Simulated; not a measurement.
# Co2TaGa, a composed functional: a self-consistent calculation at fixed positions

Program: an electronic-structure code (development build), plane waves with its own PAW datasets. The cell is strained, with displaced atoms. It was generated, and needn't be a real material.

## Input

Lengths are in Å, energies in eV and positions fractional. Keys for the starting density, mixing and convergence are left out.

```yaml
crystal:
  lattice:
    - [0.132736, 2.810957, 2.853009]
    - [2.919993, -0.010645, 2.99639]
    - [2.980648, 3.014993, -0.0713]
  atoms:
    - { symbol: Co, position: [0.282256, 0.262701, 0.245371] }
    - { symbol: Co, position: [0.737825, 0.77367, 0.754015] }
    - { symbol: Ta, position: [0.524426, 0.477873, 0.544578] }
    - { symbol: Ga, position: [0.015116, 0.941875, 0.065654] }
kpoints:
  mp_grid: { grid: [6, 5, 5], shift: [0.0, 0.5, 0.0] }
magnetization:
  spin_polarized: false
scf:
  occupations: { method: fermi_dirac }
  lower_state_search: "off"
hamiltonian:
  pseudopotentials: { kind: paw }
  xc: { exchange: b88, correlation: pbe }
basis:
  ecutwfc: 420
```

## Result

- Free energy: -24029.5307 eV per cell, -6007.3827 eV per atom (its zero depends on the PAW datasets)
- Energy extrapolated to zero smearing: -24029.4610 eV per cell
- Valence electrons: 60
- k-points at the start of the run: 76
- Spin: not polarised

Electrons near each atom are the smooth valence density's integral over a sphere (radii in Å: Co 1.39, Ta 1.40, Ga 1.40). The spheres may overlap, only waves up to 11 Å⁻¹ are summed, and the values aren't ionic charges.

| Atom | Electrons |
|---|---|
| Co 1 | 17.27 |
| Co 2 | 17.27 |
| Ta 3 | 11.54 |
| Ga 4 | 12.69 |

Long-wave Fourier components of the smooth valence density, as the integral over the cell of the density times exp(-iG·r), in electrons:

| h k l | d, Å | Re | Im |
|---|---|---|---|
| 0 0 1 | 3.499 | 2.33 | -1.80 |
| 0 1 0 | 3.401 | 2.55 | 2.31 |
| 1 1 1 | 3.390 | 4.51 | 0.44 |
| 1 0 0 | 3.187 | -1.23 | 0.41 |
| 1 1 0 | 2.954 | -9.44 | 6.77 |
| 1 0 1 | 2.907 | -11.2 | -5.56 |
| 0 1 1 | 2.878 | -9.53 | 1.48 |
| 0 1 -1 | 2.153 | 29.0 | 4.36 |
| 1 1 2 | 2.119 | 29.2 | -9.35 |
| 1 2 1 | 2.091 | 29.7 | -4.67 |
| 1 0 -1 | 2.033 | 29.2 | 1.38 |
| 2 1 1 | 1.999 | 27.9 | -7.50 |
| 1 -1 0 | 1.979 | 28.0 | -3.03 |
| 1 0 2 | 1.821 | 3.29 | -3.37 |

This state isn't known to be the ground state. Spin polarisation was switched off, and a magnetic state may lie much lower.
